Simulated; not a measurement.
# ReP6La2Zn, PBE: a self-consistent calculation at fixed positions

Program: an electronic-structure code (development build), plane waves with its own PAW datasets. The cell is a known structure type with other elements put in, at an estimated volume. It was generated, and needn't be a real material.

## Input

Lengths are in Å, energies in eV and positions fractional. Keys for the starting density, mixing and convergence are left out.

```yaml
crystal:
  lattice:
    - [0.0, 6.373135, 0.0]
    - [6.373135, 0.0, 0.0]
    - [3.186567, 3.186567, -4.572811]
  atoms:
    - { symbol: Re, position: [0.5, 0.5, 0.0] }
    - { symbol: P, position: [0.257, 0.257, 0.486] }
    - { symbol: P, position: [0.743, 0.743, 0.514] }
    - { symbol: P, position: [0.2238, 0.2934, 0.0] }
    - { symbol: P, position: [0.2934, 0.7762, 0.0] }
    - { symbol: P, position: [0.7762, 0.7066, 0.0] }
    - { symbol: P, position: [0.7066, 0.2238, 0.0] }
    - { symbol: La, position: [0.75, 0.25, 0.5] }
    - { symbol: La, position: [0.25, 0.75, 0.5] }
    - { symbol: Zn, position: [0.0, 0.0, 0.0] }
kpoints:
  mp_grid: { grid: [4, 4, 4], shift: [0.0, 0.0, 0.0] }
magnetization:
  spin_polarized: false
scf:
  occupations: { method: fermi_dirac, width: 0.1085 }
  lower_state_search: "off"
hamiltonian:
  pseudopotentials: { kind: paw }
  xc: pbe
basis:
  ecutwfc: 420
```

## Result

- Free energy: -31222.3250 eV per cell, -3122.2325 eV per atom (its zero depends on the PAW datasets)
- Energy extrapolated to zero smearing: -31222.1886 eV per cell
- Valence electrons: 79
- k-points at the start of the run: 14
- Spin: not polarised

Electrons near each atom are the smooth valence density's integral over a sphere (radii in Å: Re 1.40, P 1.39, La 1.40, Zn 1.40). The spheres may overlap, only waves up to 11 Å⁻¹ are summed, and the values aren't ionic charges.

| Atom | Electrons |
|---|---|
| Re 1 | 14.81 |
| P 2 | 4.77 |
| P 3 | 4.77 |
| P 4 | 4.82 |
| P 5 | 4.82 |
| P 6 | 4.82 |
| P 7 | 4.82 |
| La 8 | 8.22 |
| La 9 | 8.22 |
| Zn 10 | 11.86 |

Long-wave Fourier components of the smooth valence density, as its integral over the cell times exp(-iG·r), in electrons:

| h k l | d, Å | Re | Im |
|---|---|---|---|
| 0 1 0 | 5.229 | -2.72 | 0.00 |
| 1 0 0 | 5.229 | -2.72 | 0.00 |
| 0 1 1 | 5.229 | -2.72 | 0.00 |
| 1 0 1 | 5.229 | -2.72 | 0.00 |
| 0 0 1 | 4.573 | 14.4 | 0.00 |
| 1 1 1 | 4.506 | 13.7 | 0.00 |
| 1 -1 0 | 4.506 | 13.7 | 0.00 |
| 1 1 0 | 3.210 | 21.9 | 0.00 |
| 1 1 2 | 3.210 | 21.9 | 0.00 |
| 1 -1 1 | 3.210 | 21.9 | 0.00 |
| 1 -1 -1 | 3.210 | 21.9 | 0.00 |
| 0 2 1 | 3.187 | 23.0 | 0.00 |
| 2 0 1 | 3.187 | 23.0 | 0.00 |
| 0 1 2 | 2.750 | 0.52 | 0.00 |

This state isn't known to be the ground state.
